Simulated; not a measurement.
# Ho2O2Cl2, PBE: a self-consistent calculation at fixed positions

Program: an electronic-structure code (development build), plane waves with its own PAW datasets. The cell is strained, with displaced atoms. It was generated, and needn't be a real material.

## Input

Lengths are in Å, energies in eV and positions fractional. Keys for the starting density, mixing and convergence are left out.

```yaml
crystal:
  lattice:
    - [3.872895, 0.074277, -0.023407]
    - [0.074277, 3.870449, 0.043617]
    - [-0.039696, 0.073968, 6.611384]
  atoms:
    - { symbol: Ho, position: [0.000601, 0.488486, 0.139856] }
    - { symbol: Ho, position: [0.492981, 0.010395, 0.790488] }
    - { symbol: O, position: [0.981254, 0.970357, 0.029375] }
    - { symbol: O, position: [0.464952, 0.521791, 0.994467] }
    - { symbol: Cl, position: [0.030386, 0.488928, 0.620169] }
    - { symbol: Cl, position: [0.460771, 0.999525, 0.362154] }
kpoints:
  mp_grid: { grid: [5, 5, 3], shift: [0.0, 0.5, 0.0] }
magnetization:
  spin_polarized: true
scf:
  occupations: { method: fermi_dirac }
hamiltonian:
  pseudopotentials: { kind: paw }
  xc: pbe
basis:
  ecutwfc: 420
```

## Result

- Free energy: -25943.4945 eV per cell, -4323.9158 eV per atom (its zero depends on the PAW datasets)
- Energy extrapolated to zero smearing: -25943.4470 eV per cell
- Valence electrons: 68
- k-points at the start of the run: 38
- Spin: collinear
- Total spin moment of the cell: about 8.0 μB

Electrons near each atom are the smooth valence density's integral over a sphere (radii in Å: Ho 1.40, O 0.95, Cl 1.28). The spheres may overlap, only waves up to 11 Å⁻¹ are summed, and the values aren't ionic charges. The spin moments are the program's own, from other spheres that don't overlap.

| Atom | Electrons | Spin moment, μB |
|---|---|---|
| Ho 1 | 19.27 | 3.87 |
| Ho 2 | 18.78 | 3.74 |
| O 3 | 5.78 | 0.10 |
| O 4 | 5.76 | 0.07 |
| Cl 5 | 6.28 | 0.01 |
| Cl 6 | 6.28 | 0.02 |

Long-wave Fourier components of the smooth valence density, as its integral over the cell times exp(-iG·r), in electrons:

| h k l | d, Å | Re | Im |
|---|---|---|---|
| 0 0 1 | 6.610 | 19.6 | 2.29 |
| 1 0 0 | 3.870 | 0.10 | -3.32 |
| 0 1 0 | 3.868 | 0.03 | -0.81 |
| 0 1 1 | 3.372 | -4.97 | 18.9 |
| 1 0 -1 | 3.359 | 4.76 | 20.9 |
| 1 0 1 | 3.322 | 5.75 | -19.8 |
| 0 1 -1 | 3.305 | -5.80 | -17.1 |
| 0 0 2 | 3.305 | -6.17 | -8.51 |
| 1 1 0 | 2.790 | -23.3 | 0.65 |
| 1 -1 0 | 2.685 | -22.3 | 0.83 |
| 1 1 1 | 2.577 | -0.47 | -1.58 |
| 1 1 -1 | 2.564 | 2.34 | 4.14 |
| 0 1 2 | 2.541 | -9.44 | 23.1 |
| 1 0 -2 | 2.529 | 7.90 | 24.4 |

This state isn't known to be the ground state. An open f shell has many self-consistent states, and a run often ends in a higher one.
